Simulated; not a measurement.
# Fe2Zn2Tm, r2SCAN: a self-consistent calculation at fixed positions

Program: an electronic-structure code (development build), plane waves with its own PAW datasets. The cell is a known structure type with other elements put in, then strained and with its atoms displaced. It was generated, and needn't be a real material.

## Input

Lengths are in Å, energies in eV and positions fractional. Keys for the starting density, mixing and convergence are left out.

```yaml
crystal:
  lattice:
    - [0.02642, 3.894828, 0.000935]
    - [3.944411, 0.02642, -0.000285]
    - [1.985795, 1.959379, -5.177395]
  atoms:
    - { symbol: Fe, position: [0.733029, 0.234184, 0.492554] }
    - { symbol: Fe, position: [0.235409, 0.741748, 0.509627] }
    - { symbol: Zn, position: [0.376776, 0.3845, 0.254965] }
    - { symbol: Zn, position: [0.622679, 0.623013, 0.757634] }
    - { symbol: Tm, position: [0.982912, 0.98495, 0.015571] }
kpoints:
  mp_grid: { grid: [5, 5, 4], shift: [0.5, 0.5, 0.5] }
magnetization:
  spin_polarized: false
scf:
  occupations: { method: fermi_dirac }
  lower_state_search: standard
hamiltonian:
  pseudopotentials: { kind: paw }
  xc: r2scan
basis:
  ecutwfc: 500
```

## Result

- Free energy: -28542.4707 eV per cell, -5708.4941 eV per atom (its zero depends on the PAW datasets)
- Energy extrapolated to zero smearing: -28542.1919 eV per cell
- Valence electrons: 79
- k-points at the start of the run: 50
- Spin: not polarised

Electrons near each atom are the smooth valence density's integral over a sphere (radii in Å: Fe 1.40, Zn 1.40, Tm 1.40). The spheres may overlap, only waves up to 11 Å⁻¹ are summed, and the values aren't ionic charges.

| Atom | Electrons |
|---|---|
| Fe 1 | 15.79 |
| Fe 2 | 15.76 |
| Zn 3 | 11.89 |
| Zn 4 | 11.81 |
| Tm 5 | 20.83 |

Long-wave Fourier components of the smooth valence density, as its integral over the cell times exp(-iG·r), in electrons:

| h k l | d, Å | Re | Im |
|---|---|---|---|
| 0 0 1 | 5.178 | -8.52 | -1.75 |
| 0 1 1 | 3.686 | 2.66 | 0.63 |
| 0 1 0 | 3.686 | 4.29 | 2.03 |
| 1 0 0 | 3.646 | 3.77 | 1.83 |
| 1 0 1 | 3.645 | 5.85 | 0.81 |
| 1 1 1 | 2.790 | 9.63 | -3.11 |
| 1 -1 0 | 2.753 | 9.30 | 0.08 |
| 0 1 2 | 2.598 | 28.1 | -2.43 |
| 0 1 -1 | 2.597 | 25.2 | 2.97 |
| 0 0 2 | 2.589 | 19.3 | -1.84 |
| 1 0 -1 | 2.584 | 23.7 | 3.26 |
| 1 0 2 | 2.583 | 22.7 | -2.32 |
| 1 1 0 | 2.456 | 34.0 | 6.24 |
| 1 1 2 | 2.456 | 32.9 | 3.34 |

This state isn't known to be the ground state.
